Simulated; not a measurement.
# F6CdTi, PBE: a self-consistent calculation at fixed positions

Program: an electronic-structure code (development build), plane waves with its own PAW datasets. The cell is strained, with displaced atoms. It was generated, and needn't be a real material.

## Input

Lengths are in Å, energies in eV and positions fractional. Keys for the starting density, mixing and convergence are left out.

```yaml
crystal:
  lattice:
    - [5.351756, -0.010803, -0.028152]
    - [-2.685234, 4.61183, 0.01298]
    - [-2.703839, 1.539761, 4.688637]
  atoms:
    - { symbol: F, position: [0.385152, 0.961554, 0.208072] }
    - { symbol: F, position: [0.045042, 0.21936, 0.20588] }
    - { symbol: F, position: [0.793579, 0.618521, 0.214949] }
    - { symbol: F, position: [0.613066, 0.044609, 0.786311] }
    - { symbol: F, position: [0.95382, 0.786859, 0.775915] }
    - { symbol: F, position: [0.210214, 0.389151, 0.777152] }
    - { symbol: Cd, position: [0.993939, 0.00256, 0.996658] }
    - { symbol: Ti, position: [0.503221, 0.504074, 0.501038] }
kpoints:
  mp_grid: { grid: [4, 4, 4], shift: [0.0, 0.0, 0.0] }
magnetization:
  spin_polarized: false
scf:
  occupations: { method: fermi_dirac }
  lower_state_search: "off"
hamiltonian:
  pseudopotentials: { kind: paw }
  xc: pbe
basis:
  ecutwfc: 420
```

## Result

- Free energy: -15600.1766 eV per cell, -1950.0221 eV per atom (its zero depends on the PAW datasets)
- Energy extrapolated to zero smearing: -15600.0947 eV per cell
- Valence electrons: 74
- k-points at the start of the run: 36
- Spin: not polarised

Electrons near each atom are the smooth valence density's integral over a sphere (radii in Å: F 0.96, Cd 1.40, Ti 1.40). The spheres may overlap, only waves up to 11 Å⁻¹ are summed, and the values aren't ionic charges.

| Atom | Electrons |
|---|---|
| F 1 | 6.69 |
| F 2 | 6.72 |
| F 3 | 6.71 |
| F 4 | 6.72 |
| F 5 | 6.68 |
| F 6 | 6.69 |
| Cd 7 | 20.35 |
| Ti 8 | 9.99 |

Long-wave Fourier components of the smooth valence density, as the integral over the cell of the density times exp(-iG·r), in electrons:

| h k l | d, Å | Re | Im |
|---|---|---|---|
| 0 0 1 | 4.675 | 15.8 | 0.67 |
| 1 -1 -1 | 4.413 | 12.7 | 0.61 |
| 0 1 0 | 4.377 | 12.7 | -0.09 |
| 1 0 0 | 4.375 | 13.2 | 0.74 |
| 1 0 -1 | 3.874 | 23.9 | 0.17 |
| 1 -1 0 | 3.851 | 23.6 | 0.80 |
| 0 1 1 | 3.849 | 24.3 | -0.62 |
| 1 -1 -2 | 2.808 | 20.9 | 0.97 |
| 0 1 -1 | 2.791 | 21.4 | -0.99 |
| 1 0 1 | 2.780 | 20.5 | 0.45 |
| 2 -1 -1 | 2.676 | 5.16 | 0.89 |
| 1 -2 -1 | 2.668 | 4.42 | 0.89 |
| 1 1 0 | 2.659 | 3.81 | 0.36 |
| 1 0 -2 | 2.408 | 1.81 | 0.85 |

This state isn't known to be the ground state.
